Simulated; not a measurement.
# AuLi2Sb, PBE: a self-consistent calculation at fixed positions

Program: an electronic-structure code (development build), plane waves with its own PAW datasets. The cell is strained, with displaced atoms. It was generated, and needn't be a real material.

## Input

Lengths are in Å, energies in eV and positions fractional. Keys for the starting density, mixing and convergence are left out.

```yaml
crystal:
  lattice:
    - [0.041105, 3.32932, 3.249931]
    - [3.12478, 0.089733, 3.201304]
    - [3.139907, 3.295819, 0.074606]
  atoms:
    - { symbol: Au, position: [0.758744, 0.76367, 0.854631] }
    - { symbol: Li, position: [0.514944, 0.462159, 0.520357] }
    - { symbol: Sb, position: [0.983895, 0.004067, 0.981567] }
    - { symbol: Li, position: [0.216634, 0.259909, 0.257112] }
kpoints:
  mp_grid: { grid: [5, 5, 5], shift: [0.5, 0.5, 0.5] }
magnetization:
  spin_polarized: false
scf:
  occupations: { method: fermi_dirac }
  lower_state_search: "off"
hamiltonian:
  pseudopotentials: { kind: paw }
  xc: pbe
basis:
  ecutwfc: 420
```

## Result

- Free energy: -20043.7332 eV per cell, -5010.9333 eV per atom (its zero depends on the PAW datasets)
- Energy extrapolated to zero smearing: -20043.7261 eV per cell
- Valence electrons: 40
- k-points at the start of the run: 63
- Spin: not polarised

Electrons near each atom are the smooth valence density's integral over a sphere (radii in Å: Au 1.40, Li 1.40, Sb 1.40). The spheres may overlap, only waves up to 11 Å⁻¹ are summed, and the values aren't ionic charges.

| Atom | Electrons |
|---|---|
| Au 1 | 18.20 |
| Li 2 | 2.93 |
| Sb 3 | 13.55 |
| Li 4 | 2.92 |

Long-wave Fourier components of the smooth valence density, as the integral over the cell of the density times exp(-iG·r), in electrons:

| h k l | d, Å | Re | Im |
|---|---|---|---|
| 1 1 1 | 3.758 | -1.93 | -5.59 |
| 1 0 0 | 3.693 | 9.44 | 12.9 |
| 0 0 1 | 3.645 | 16.3 | 10.1 |
| 0 1 0 | 3.623 | 9.30 | 10.7 |
| 1 0 1 | 3.265 | -0.20 | 9.53 |
| 1 1 0 | 3.187 | -2.88 | 2.44 |
| 0 1 1 | 3.111 | 0.27 | 9.46 |
| 2 1 1 | 2.325 | 15.5 | -4.34 |
| 1 1 2 | 2.272 | 10.5 | -6.54 |
| 0 1 -1 | 2.238 | 16.6 | 4.12 |
| 1 2 1 | 2.235 | 14.9 | -4.93 |
| 1 -1 0 | 2.233 | 17.9 | 0.99 |
| 1 0 -1 | 2.218 | 16.4 | 5.02 |
| 2 1 2 | 1.988 | 11.2 | 1.48 |

This state isn't known to be the ground state.
